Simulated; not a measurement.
# Cd2Ge2Li4S8, PBE: a self-consistent calculation at fixed positions

Program: an electronic-structure code (development build), plane waves with its own PAW datasets. The cell is disordered. It was generated, and needn't be a real material.

## Input

Lengths are in Å, energies in eV and positions fractional. Keys for the starting density, mixing and convergence are left out.

```yaml
crystal:
  lattice:
    - [6.698143, 0.264789, 0.127266]
    - [-1.877067, 8.06478, -0.805823]
    - [-0.321812, 0.291916, 6.587989]
  atoms:
    - { symbol: Cd, position: [0.73991, 0.312459, 0.176594] }
    - { symbol: Cd, position: [0.967043, 0.635908, 0.973255] }
    - { symbol: Ge, position: [0.090375, 0.930724, 0.599336] }
    - { symbol: Ge, position: [0.741445, 0.993622, 0.377241] }
    - { symbol: Li, position: [0.97198, 0.010479, 0.006856] }
    - { symbol: Li, position: [0.956684, 0.244922, 0.676781] }
    - { symbol: Li, position: [0.561667, 0.35654, 0.604572] }
    - { symbol: Li, position: [0.667142, 0.722818, 0.647918] }
    - { symbol: S, position: [0.971472, 0.613351, 0.418624] }
    - { symbol: S, position: [0.153247, 0.252459, 0.303154] }
    - { symbol: S, position: [0.437773, 0.517697, 0.259536] }
    - { symbol: S, position: [0.588394, 0.057191, 0.804141] }
    - { symbol: S, position: [0.35219, 0.80984, 0.350114] }
    - { symbol: S, position: [0.400477, 0.778651, 0.953945] }
    - { symbol: S, position: [0.250624, 0.538749, 0.67745] }
    - { symbol: S, position: [0.343016, 0.24934, 0.951966] }
kpoints:
  mp_grid: { grid: [3, 3, 3], shift: [0.0, 0.0, 0.5] }
magnetization:
  spin_polarized: false
scf:
  occupations: { method: fermi_dirac }
  lower_state_search: "off"
hamiltonian:
  pseudopotentials: { kind: paw }
  xc: pbe
basis:
  ecutwfc: 420
```

## Result

- Free energy: -33131.7941 eV per cell, -2070.7371 eV per atom (its zero depends on the PAW datasets)
- Energy extrapolated to zero smearing: -33131.6479 eV per cell
- Valence electrons: 128
- k-points at the start of the run: 14
- Spin: not polarised

Electrons near each atom are the smooth valence density's integral over a sphere (radii in Å: Cd 1.40, Ge 1.40, Li 1.40, S 1.32). The spheres may overlap, only waves up to 11 Å⁻¹ are summed, and the values aren't ionic charges.

| Atom | Electrons |
|---|---|
| Cd 1 | 18.52 |
| Cd 2 | 18.57 |
| Ge 3 | 12.44 |
| Ge 4 | 12.51 |
| Li 5 | 2.40 |
| Li 6 | 2.42 |
| Li 7 | 2.38 |
| Li 8 | 2.43 |
| S 9 | 5.03 |
| S 10 | 5.01 |
| S 11 | 4.96 |
| S 12 | 5.01 |
| S 13 | 5.01 |
| S 14 | 4.96 |
| S 15 | 4.99 |
| S 16 | 4.99 |

Long-wave Fourier components of the smooth valence density, as the integral over the cell of the density times exp(-iG·r), in electrons:

| h k l | d, Å | Re | Im |
|---|---|---|---|
| 0 1 0 | 8.160 | -0.58 | 3.59 |
| 0 0 1 | 6.592 | 4.23 | -13.1 |
| 1 0 0 | 6.579 | 16.9 | 13.1 |
| 1 -1 0 | 5.677 | -17.9 | -10.9 |
| 0 1 -1 | 5.255 | -5.35 | -8.51 |
| 0 1 1 | 5.009 | -37.1 | 3.47 |
| 1 0 -1 | 4.745 | -17.7 | -0.81 |
| 1 1 0 | 4.703 | 11.7 | 15.9 |
| 1 0 1 | 4.573 | 21.7 | 11.2 |
| 1 -1 1 | 4.307 | -8.39 | -6.25 |
| 1 -1 -1 | 4.297 | -23.0 | -26.6 |
| 0 2 0 | 4.080 | -0.97 | 0.69 |
| 1 1 -1 | 3.931 | -8.74 | 10.8 |
| 1 -2 0 | 3.807 | 5.85 | 14.3 |

This state isn't known to be the ground state.
